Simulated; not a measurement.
# OCH4, PBE: a self-consistent calculation at fixed positions

Program: an electronic-structure code (development build), plane waves with its own PAW datasets. The system is an isolated atom, molecule or cluster in a periodic box.

## Input

Lengths are in Å, energies in eV and positions fractional. Keys for the starting density, mixing and convergence are left out.

```yaml
crystal:
  lattice:
    - [13.534358, 0.0, 0.0]
    - [0.0, 14.30746, 0.0]
    - [0.0, 0.0, 13.356113]
  atoms:
    - { symbol: O, position: [0.475594675, 0.548870816, 0.479663351] }
    - { symbol: C, position: [0.496331282, 0.455154668, 0.50880097] }
    - { symbol: H, position: [0.493239501, 0.586757278, 0.537897949] }
    - { symbol: H, position: [0.501182808, 0.413242722, 0.442677739] }
    - { symbol: H, position: [0.436847753, 0.427881712, 0.557322261] }
    - { symbol: H, position: [0.563152247, 0.453900754, 0.550413084] }
kpoints:
  mp_grid: { grid: [1, 1, 1], shift: [0.0, 0.0, 0.0] }
magnetization:
  spin_polarized: false
scf:
  occupations: { method: fixed }
  lower_state_search: "off"
hamiltonian:
  pseudopotentials: { kind: paw }
  xc: pbe
basis:
  ecutwfc: 420
```

## Result

- Free energy: -881.8238 eV per cell, -146.9706 eV per atom (its zero depends on the PAW datasets)
- Valence electrons: 14
- k-points at the start of the run: 1
- Spin: not polarised

Electrons near each atom are the smooth valence density's integral over a sphere (radii in Å: O 0.95, C 1.06, H 0.66). The spheres may overlap, only waves up to 11 Å⁻¹ are summed, and the values aren't ionic charges.

| Atom | Electrons |
|---|---|
| O 1 | 5.94 |
| C 2 | 4.80 |
| H 3 | 1.03 |
| H 4 | 0.91 |
| H 5 | 0.87 |
| H 6 | 0.93 |

Long-wave Fourier components of the smooth valence density, as its integral over the cell times exp(-iG·r), in electrons:

| h k l | d, Å | Re | Im |
|---|---|---|---|
| 0 1 0 | 14.307 | -12.9 | 0.04 |
| 1 0 0 | 13.534 | -13.5 | -1.08 |
| 0 0 1 | 13.356 | -13.4 | -0.14 |
| 1 1 0 | 9.832 | 12.6 | 0.92 |
| 1 -1 0 | 9.832 | 12.2 | 1.06 |
| 0 1 1 | 9.763 | 12.7 | 0.04 |
| 0 1 -1 | 9.763 | 12.1 | -0.21 |
| 1 0 1 | 9.507 | 12.9 | 1.22 |
| 1 0 -1 | 9.507 | 13.0 | 0.88 |
| 1 1 1 | 7.918 | -12.4 | -1.06 |
| 1 1 -1 | 7.918 | -12.0 | -0.63 |
| 1 -1 1 | 7.918 | -11.3 | -1.18 |
| 1 -1 -1 | 7.918 | -12.1 | -0.97 |
| 0 2 0 | 7.154 | 9.94 | -0.17 |

This state isn't known to be the ground state.
